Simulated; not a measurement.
# PtTl, CAM-B3LYP: a self-consistent calculation at fixed positions

Program: an electronic-structure code (development build), plane waves with its own PAW datasets. The system is an isolated atom, molecule or cluster in a periodic box.

## Input

Lengths are in Å, energies in eV and positions fractional. Keys for the starting density, mixing and convergence are left out.

```yaml
crystal:
  lattice:
    - [13.689938, 0.0, 0.0]
    - [0.0, 12.001632, 0.0]
    - [0.0, 0.0, 14.87725]
  atoms:
    - { symbol: Pt, position: [0.588647803, 0.518005067, 0.370979591], spin: 0.5 }
    - { symbol: Tl, position: [0.411352197, 0.481994933, 0.629020409], spin: 0.5 }
kpoints:
  mp_grid: { grid: [1, 1, 1], shift: [0, 0, 0] }
magnetization:
  spin_polarized: true
scf:
  occupations: { method: gaussian, width: 0.1518 }
hamiltonian:
  pseudopotentials: { kind: paw }
  xc: cam_b3lyp
basis:
  ecutwfc: 420
```

## Result

- Free energy: -24025.6807 eV per cell, -12012.8403 eV per atom (its zero depends on the PAW datasets)
- Energy extrapolated to zero smearing: -24025.6807 eV per cell
- Valence electrons: 31
- k-points at the start of the run: 1
- Spin: collinear
- Total spin moment of the cell: about 1.0 μB

Electrons near each atom are the smooth valence density's integral over a sphere (radii in Å: Pt 1.40, Tl 1.40). The spheres may overlap, only waves up to 11 Å⁻¹ are summed, and the values aren't ionic charges. The spin moments are the program's own, from other spheres that don't overlap.

| Atom | Electrons | Spin moment, μB |
|---|---|---|
| Pt 1 | 16.52 | 1.43 |
| Tl 2 | 11.07 | -0.33 |

Long-wave Fourier components of the smooth valence density, as its integral over the cell times exp(-iG·r), in electrons:

| h k l | d, Å | Re | Im |
|---|---|---|---|
| 0 0 1 | 14.877 | -20.8 | -4.13 |
| 1 0 0 | 13.690 | -25.5 | 2.98 |
| 0 1 0 | 12.002 | -29.6 | 0.63 |
| 1 0 1 | 10.074 | 28.3 | 1.38 |
| 1 0 -1 | 10.074 | 5.99 | -5.56 |
| 0 1 1 | 9.341 | 22.3 | 3.52 |
| 0 1 -1 | 9.341 | 17.5 | -4.41 |
| 1 1 0 | 9.025 | 22.6 | -3.39 |
| 1 -1 0 | 9.025 | 26.1 | -2.33 |
| 1 1 1 | 7.716 | -27.9 | -0.74 |
| 1 1 -1 | 7.716 | -2.62 | 5.48 |
| 1 -1 1 | 7.716 | -26.3 | -1.90 |
| 1 -1 -1 | 7.716 | -8.81 | 5.17 |
| 0 0 2 | 7.439 | -1.29 | 5.50 |

A later search on this cell and these settings reached a state 14 meV per atom lower, so the state above isn't the ground state.
